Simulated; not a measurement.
# Ta2Se4, a composed functional: a self-consistent calculation at fixed positions

Program: an electronic-structure code (development build), plane waves with its own PAW datasets. The cell is a known structure type with other elements put in, at an estimated volume, with no exact symmetry. It was generated, and needn't be a real material.

## Input

Lengths are in Å, energies in eV and positions fractional. Keys for the starting density, mixing and convergence are left out.

```yaml
crystal:
  lattice:
    - [3.49871991, 0.00070963, -0.01806976]
    - [-1.748745, 3.08734934, -0.06116509]
    - [-0.06583153, -0.29531846, 12.87204794]
  atoms:
    - { symbol: Ta, position: [0.99794, 0.998815, 0.248471] }
    - { symbol: Ta, position: [0.997121, 0.993703, 0.751764] }
    - { symbol: Se, position: [0.342558, 0.66651, 0.384115] }
    - { symbol: Se, position: [0.68063, 0.335969, 0.882055] }
    - { symbol: Se, position: [0.328649, 0.663008, 0.116973] }
    - { symbol: Se, position: [0.666463, 0.335939, 0.614933] }
kpoints:
  mp_grid: { grid: [6, 6, 2], shift: [0.5, 0.0, 0.5] }
magnetization:
  spin_polarized: false
scf:
  occupations: { method: gaussian, width: 0.2458 }
  lower_state_search: "off"
hamiltonian:
  pseudopotentials: { kind: paw }
  xc: { exchange: { slater: 0.35, pbe: 0.65 }, correlation: lyp }
basis:
  ecutwfc: 420
```

## Result

- Free energy: -41312.3823 eV per cell, -6885.3970 eV per atom (its zero depends on the PAW datasets)
- Energy extrapolated to zero smearing: -41312.3071 eV per cell
- Valence electrons: 90
- k-points at the start of the run: 36
- Spin: not polarised

Electrons near each atom are the smooth valence density's integral over a sphere (radii in Å: Ta 1.40, Se 1.40). The spheres may overlap, only waves up to 11 Å⁻¹ are summed, and the values aren't ionic charges.

| Atom | Electrons |
|---|---|
| Ta 1 | 11.07 |
| Ta 2 | 11.07 |
| Se 3 | 15.07 |
| Se 4 | 15.12 |
| Se 5 | 15.11 |
| Se 6 | 15.06 |

Long-wave Fourier components of the smooth valence density, as its integral over the cell times exp(-iG·r), in electrons:

| h k l | d, Å | Re | Im |
|---|---|---|---|
| 0 0 2 | 6.431 | -15.5 | 0.07 |
| 0 0 3 | 4.287 | -1.36 | -0.01 |
| 0 0 4 | 3.215 | -30.4 | -0.58 |
| 0 1 0 | 3.085 | -9.27 | 0.37 |
| 1 0 0 | 3.043 | -8.17 | 0.82 |
| 1 -1 0 | 3.043 | -8.73 | 0.49 |
| 0 1 -1 | 3.032 | -24.9 | 0.05 |
| 1 0 -1 | 2.983 | 26.8 | -0.84 |
| 1 -1 1 | 2.971 | 24.4 | -0.47 |
| 0 1 1 | 2.970 | 24.8 | -0.07 |
| 1 -1 -1 | 2.953 | -26.0 | 0.86 |
| 1 0 1 | 2.941 | -23.7 | 0.62 |
| 0 1 -2 | 2.833 | -14.3 | -0.48 |
| 1 0 -2 | 2.785 | -13.1 | -0.18 |

This state isn't known to be the ground state.
